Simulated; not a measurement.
# SiZr3, r2SCAN: a self-consistent calculation at fixed positions

Program: an electronic-structure code (development build), plane waves with its own PAW datasets. The cell is a known structure type with other elements put in, then strained and with its atoms displaced. It was generated, and needn't be a real material.

## Input

Lengths are in Å, energies in eV and positions fractional. Keys for the starting density, mixing and convergence are left out.

```yaml
crystal:
  lattice:
    - [4.309992, -0.003671, 0.009014]
    - [-0.003671, 4.21287, -0.02675]
    - [0.009014, -0.02675, 4.169894]
  atoms:
    - { symbol: Si, position: [0.018814, 0.986001, 0.018831] }
    - { symbol: Zr, position: [0.985455, 0.50465, 0.5013] }
    - { symbol: Zr, position: [0.469588, 0.993113, 0.545948] }
    - { symbol: Zr, position: [0.477394, 0.490578, 0.995314] }
kpoints:
  mp_grid: { grid: [4, 4, 4], shift: [0.5, 0.0, 0.5] }
magnetization:
  spin_polarized: false
scf:
  occupations: { method: fermi_dirac }
  lower_state_search: "off"
hamiltonian:
  pseudopotentials: { kind: paw }
  xc: r2scan
basis:
  ecutwfc: 500
```

## Result

- Free energy: -13225.3166 eV per cell, -3306.3291 eV per atom (its zero depends on the PAW datasets)
- Energy extrapolated to zero smearing: -13225.2519 eV per cell
- Valence electrons: 40
- k-points at the start of the run: 32
- Spin: not polarised

Electrons near each atom are the smooth valence density's integral over a sphere (radii in Å: Si 1.40, Zr 1.40). The spheres may overlap, only waves up to 11 Å⁻¹ are summed, and the values aren't ionic charges.

| Atom | Electrons |
|---|---|
| Si 1 | 3.46 |
| Zr 2 | 10.25 |
| Zr 3 | 10.31 |
| Zr 4 | 10.30 |

Long-wave Fourier components of the smooth valence density, as its integral over the cell times exp(-iG·r), in electrons:

| h k l | d, Å | Re | Im |
|---|---|---|---|
| 1 0 0 | 4.310 | -5.97 | -2.33 |
| 0 1 0 | 4.213 | -6.08 | 0.31 |
| 0 0 1 | 4.170 | -5.72 | 2.39 |
| 1 -1 0 | 3.015 | -4.71 | -1.34 |
| 1 1 0 | 3.010 | -4.71 | -0.59 |
| 1 0 1 | 3.003 | -4.69 | -2.35 |
| 1 0 -1 | 2.990 | -5.34 | 1.50 |
| 0 1 -1 | 2.982 | -4.43 | -1.99 |
| 0 1 1 | 2.945 | -4.49 | 0.64 |
| 1 -1 1 | 2.457 | 13.9 | 0.23 |
| 1 1 -1 | 2.448 | 13.2 | 3.37 |
| 1 1 1 | 2.433 | 13.6 | 0.95 |
| 1 -1 -1 | 2.429 | 13.3 | 2.64 |
| 2 0 0 | 2.155 | 10.5 | 3.00 |

This state isn't known to be the ground state.
